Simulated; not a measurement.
# K2TeBr6, PBEsol: a self-consistent calculation at fixed positions

Program: an electronic-structure code (development build), plane waves with its own PAW datasets. The cell is strained, with displaced atoms. It was generated, and needn't be a real material.

## Input

Lengths are in Å, energies in eV and positions fractional. Keys for the starting density, mixing and convergence are left out.

```yaml
crystal:
  lattice:
    - [0.033571, 5.433397, 5.559014]
    - [5.351, 0.120195, 5.47239]
    - [5.407666, 5.403439, 0.063529]
  atoms:
    - { symbol: K, position: [0.281812, 0.24383, 0.236927] }
    - { symbol: K, position: [0.733387, 0.79063, 0.751406] }
    - { symbol: Te, position: [0.032596, 0.013439, 0.978007] }
    - { symbol: Br, position: [0.750835, 0.284599, 0.21153] }
    - { symbol: Br, position: [0.284289, 0.688055, 0.250336] }
    - { symbol: Br, position: [0.274231, 0.791892, 0.707461] }
    - { symbol: Br, position: [0.690895, 0.244279, 0.771244] }
    - { symbol: Br, position: [0.237847, 0.257772, 0.747702] }
    - { symbol: Br, position: [0.756363, 0.766613, 0.232984] }
kpoints:
  mp_grid: { grid: [3, 3, 3], shift: [0.5, 0.0, 0.5] }
magnetization:
  spin_polarized: false
scf:
  occupations: { method: fermi_dirac, width: 0.0594 }
  lower_state_search: "off"
hamiltonian:
  pseudopotentials: { kind: paw }
  xc: pbesol
basis:
  ecutwfc: 420
```

## Result

- Free energy: -26360.7666 eV per cell, -2928.9741 eV per atom (its zero depends on the PAW datasets)
- Energy extrapolated to zero smearing: -26360.7666 eV per cell
- Valence electrons: 76
- k-points at the start of the run: 14
- Spin: not polarised

Electrons near each atom are the smooth valence density's integral over a sphere (radii in Å: K 1.40, Te 1.40, Br 1.40). The spheres may overlap, only waves up to 11 Å⁻¹ are summed, and the values aren't ionic charges.

| Atom | Electrons |
|---|---|
| K 1 | 7.78 |
| K 2 | 7.77 |
| Te 3 | 13.86 |
| Br 4 | 6.03 |
| Br 5 | 5.98 |
| Br 6 | 6.04 |
| Br 7 | 5.99 |
| Br 8 | 6.11 |
| Br 9 | 6.02 |

Long-wave Fourier components of the smooth valence density, as its integral over the cell times exp(-iG·r), in electrons:

| h k l | d, Å | Re | Im |
|---|---|---|---|
| 1 1 1 | 6.320 | 13.7 | -1.95 |
| 1 0 0 | 6.266 | 7.54 | -2.59 |
| 0 0 1 | 6.223 | 15.3 | 1.72 |
| 0 1 0 | 6.135 | 14.3 | -1.82 |
| 1 1 0 | 5.482 | 8.14 | -1.13 |
| 0 1 1 | 5.362 | 9.29 | 2.89 |
| 1 0 1 | 5.356 | 9.45 | 1.88 |
| 2 1 1 | 3.885 | 14.5 | -9.62 |
| 1 0 -1 | 3.842 | 13.8 | -0.53 |
| 1 2 1 | 3.825 | 13.6 | 1.20 |
| 1 1 2 | 3.822 | 14.9 | -3.47 |
| 0 1 -1 | 3.779 | 13.7 | -9.06 |
| 1 -1 0 | 3.758 | 14.9 | -0.22 |
| 2 2 1 | 3.319 | 8.62 | -5.32 |

This state isn't known to be the ground state.
